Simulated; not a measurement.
# PtCoF6, r2SCAN +U with spin-orbit coupling: a self-consistent calculation at fixed positions

Program: an electronic-structure code (development build), plane waves with its own PAW datasets. The cell is strained, with displaced atoms. It was generated, and needn't be a real material.

## Input

Lengths are in Å, energies in eV and positions fractional. Keys for the starting density, mixing and convergence are left out.

```yaml
crystal:
  lattice:
    - [5.222052, -0.040474, -0.032033]
    - [-2.646077, 4.482797, -0.042116]
    - [-0.006124, -3.036837, 4.565217]
  atoms:
    - { symbol: Pt, position: [0.991236, 0.021423, 0.017803] }
    - { symbol: Co, position: [0.54742, 0.016505, 0.526714], spin: 3, spin_axis: [0.99995, -0.00775, -0.00613] }
    - { symbol: F, position: [0.202305, 0.862296, 0.75214] }
    - { symbol: F, position: [0.82959, 0.116802, 0.724411] }
    - { symbol: F, position: [0.643379, 0.527483, 0.755109] }
    - { symbol: F, position: [0.76109, 0.147074, 0.256139] }
    - { symbol: F, position: [0.139421, 0.914671, 0.244782] }
    - { symbol: F, position: [0.35381, 0.450552, 0.236162] }
kpoints:
  mp_grid: { grid: [4, 5, 4], shift: [0.0, 0.0, 0.0] }
magnetization:
  noncollinear: true
  spin_orbit: true
scf:
  occupations: { method: fermi_dirac, width: 0.1094 }
hamiltonian:
  pseudopotentials: { kind: paw_fr }
  xc: r2scan
  hubbard:
    projectors: all-electron-ortho-atomic
    sites: [{ species: Co, l: d, u_eff: 5.69 }]
basis:
  ecutwfc: 500
```

## Result

- Free energy: -22493.3442 eV per cell, -2811.6680 eV per atom (its zero depends on the PAW datasets)
- Energy extrapolated to zero smearing: -22493.3441 eV per cell
- Valence electrons: 77
- k-points at the start of the run: 80
- Spin: spinor wavefunctions
- Total spin moment of the cell: about (3.0, -0.1, 0.0) μB

Electrons near each atom are the smooth valence density's integral over a sphere (radii in Å: Pt 1.40, Co 1.39, F 0.96). The spheres may overlap, only waves up to 11 Å⁻¹ are summed, and the values aren't ionic charges. The spin moments are the program's own, under a smooth weight round each atom that overlaps its neighbours', so an atom can show some of a neighbour's spin and they needn't add up to the total.

| Atom | Electrons | Spin moment (x, y, z), μB |
|---|---|---|
| Pt 1 | 17.96 | 0.03, -0.01, 0.00 |
| Co 2 | 17.79 | 2.65, -0.02, -0.02 |
| F 3 | 6.74 | 0.05, 0.00, 0.00 |
| F 4 | 7.04 | 0.59, -0.01, 0.00 |
| F 5 | 6.80 | 0.09, 0.00, 0.00 |
| F 6 | 6.79 | 0.10, 0.00, 0.00 |
| F 7 | 6.74 | 0.04, 0.00, 0.00 |
| F 8 | 6.90 | 0.07, 0.00, 0.00 |

Eigenvalues of the Hubbard occupation matrices (spin and orbital together):

- Co 2 3d: 0.05 0.06 0.12 0.96 0.98 0.99 0.99 1.00 1.00 1.00

Long-wave Fourier components of the smooth valence density, as the integral over the cell of the density times exp(-iG·r), in electrons:

| h k l | d, Å | Re | Im |
|---|---|---|---|
| 0 0 1 | 4.525 | -0.67 | 0.88 |
| 1 -1 0 | 4.301 | 0.60 | 3.35 |
| 0 1 -1 | 4.272 | 3.37 | 0.45 |
| 1 0 0 | 4.220 | 1.42 | 5.75 |
| 1 0 -1 | 3.779 | 32.4 | -1.52 |
| 1 -1 1 | 3.776 | 30.8 | -6.47 |
| 0 1 0 | 3.683 | 30.9 | -5.00 |
| 0 1 -2 | 2.737 | 17.6 | 5.80 |
| 1 -1 -1 | 2.715 | 17.7 | 2.77 |
| 1 0 1 | 2.673 | 12.8 | -6.95 |
| 2 -1 0 | 2.611 | 2.67 | -7.96 |
| 1 -2 1 | 2.602 | 8.40 | -3.45 |
| 1 1 -1 | 2.567 | 9.20 | -3.64 |
| 1 0 -2 | 2.347 | -4.08 | 1.87 |

This state isn't known to be the ground state.
